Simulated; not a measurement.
# Mo6Se8Fe6Ga6Sc, r2SCAN: a self-consistent calculation at fixed positions

Program: an electronic-structure code (development build), plane waves with its own PAW datasets. The cell is a stack of two films. It was generated, and needn't be a real material.

## Input

Lengths are in Å, energies in eV and positions fractional. Keys for the starting density, mixing and convergence are left out.

```yaml
crystal:
  lattice:
    - [6.614994, -0.003124, -0.009557]
    - [-0.63704, 6.584424, -0.007985]
    - [-0.017457, -0.016374, 12.083524]
  atoms:
    - { symbol: Mo, position: [0.387272, 0.193449, 0.240059] }
    - { symbol: Mo, position: [0.267698, 0.501692, 0.132357] }
    - { symbol: Mo, position: [0.054066, 0.348521, 0.305618] }
    - { symbol: Mo, position: [0.279919, 0.7244, 0.332861] }
    - { symbol: Mo, position: [0.417702, 0.378572, 0.446682] }
    - { symbol: Mo, position: [0.609419, 0.520103, 0.254704] }
    - { symbol: Se, position: [0.600046, 0.327325, 0.082124] }
    - { symbol: Se, position: [0.954296, 0.685413, 0.230557] }
    - { symbol: Se, position: [0.224058, 0.069061, 0.430675] }
    - { symbol: Se, position: [0.08989, 0.538806, 0.495369] }
    - { symbol: Se, position: [0.727241, 0.197484, 0.353479] }
    - { symbol: Se, position: [0.477516, 0.809049, 0.151717] }
    - { symbol: Se, position: [0.04698, 0.157913, 0.119222] }
    - { symbol: Se, position: [0.598763, 0.702267, 0.456429] }
    - { symbol: Fe, position: [0.891889, 0.494943, 0.824226] }
    - { symbol: Fe, position: [0.361288, 0.970577, 0.82843] }
    - { symbol: Ga, position: [0.236705, 0.60237, 0.78556] }
    - { symbol: Ga, position: [0.992284, 0.87618, 0.902433] }
    - { symbol: Ga, position: [0.321483, 0.21546, 0.663152] }
    - { symbol: Ga, position: [0.661666, 0.537251, 0.659567] }
    - { symbol: Sc, position: [0.997837, 0.865778, 0.663257] }
    - { symbol: Ga, position: [0.730544, 0.118506, 0.778411] }
    - { symbol: Ga, position: [0.505158, 0.338296, 0.892242] }
    - { symbol: Fe, position: [0.107869, 0.236689, 0.830816] }
    - { symbol: Fe, position: [0.99908, 0.380101, 0.664555] }
    - { symbol: Fe, position: [0.622587, 0.748878, 0.834029] }
    - { symbol: Fe, position: [0.496073, 0.858669, 0.661242] }
kpoints:
  mp_grid: { grid: [3, 3, 2], shift: [0.5, 0.5, 0.5] }
magnetization:
  spin_polarized: false
scf:
  occupations: { method: gaussian, width: 0.0563 }
  lower_state_search: "off"
hamiltonian:
  pseudopotentials: { kind: paw }
  xc: r2scan
basis:
  ecutwfc: 500
```

## Result

- Free energy: -125423.6960 eV per cell, -4645.3221 eV per atom (its zero depends on the PAW datasets)
- Energy extrapolated to zero smearing: -125423.6692 eV per cell
- Valence electrons: 397
- k-points at the start of the run: 9
- Spin: not polarised

Electrons near each atom are the smooth valence density's integral over a sphere (radii in Å: Mo 1.40, Se 1.40, Fe 1.40, Ga 1.40, Sc 1.40). The spheres may overlap, only waves up to 11 Å⁻¹ are summed, and the values aren't ionic charges.

| Atom | Electrons |
|---|---|
| Mo 1 | 12.94 |
| Mo 2 | 12.87 |
| Mo 3 | 12.94 |
| Mo 4 | 12.80 |
| Mo 5 | 12.98 |
| Mo 6 | 13.05 |
| Se 7 | 15.33 |
| Se 8 | 15.31 |
| Se 9 | 15.37 |
| Se 10 | 15.29 |
| Se 11 | 15.30 |
| Se 12 | 15.32 |
| Se 13 | 15.10 |
| Se 14 | 15.27 |
| Fe 15 | 15.91 |
| Fe 16 | 15.81 |
| Ga 17 | 12.22 |
| Ga 18 | 11.94 |
| Ga 19 | 12.12 |
| Ga 20 | 12.13 |
| Sc 21 | 9.31 |
| Ga 22 | 12.16 |
| Ga 23 | 12.08 |
| Fe 24 | 15.83 |
| Fe 25 | 15.99 |
| Fe 26 | 15.69 |
| Fe 27 | 15.61 |

Long-wave Fourier components of the smooth valence density, as its integral over the cell times exp(-iG·r), in electrons:

| h k l | d, Å | Re | Im |
|---|---|---|---|
| 0 0 1 | 12.084 | -12.6 | 16.5 |
| 0 1 0 | 6.584 | -39.5 | -17.5 |
| 1 0 0 | 6.584 | -18.4 | -28.0 |
| 0 0 2 | 6.042 | -83.6 | 27.5 |
| 1 0 -1 | 5.789 | 12.7 | -0.41 |
| 0 1 -1 | 5.788 | 23.9 | -24.4 |
| 0 1 1 | 5.775 | 4.19 | 7.87 |
| 1 0 1 | 5.774 | -12.1 | 23.1 |
| 1 -1 0 | 4.899 | 2.49 | 4.39 |
| 1 -1 -1 | 4.540 | 14.8 | -0.36 |
| 1 -1 1 | 4.539 | 1.27 | -14.9 |
| 1 0 -2 | 4.458 | -5.57 | -10.5 |
| 0 1 -2 | 4.458 | 0.32 | -13.3 |
| 0 1 2 | 4.446 | 4.35 | 6.88 |

This state isn't known to be the ground state.
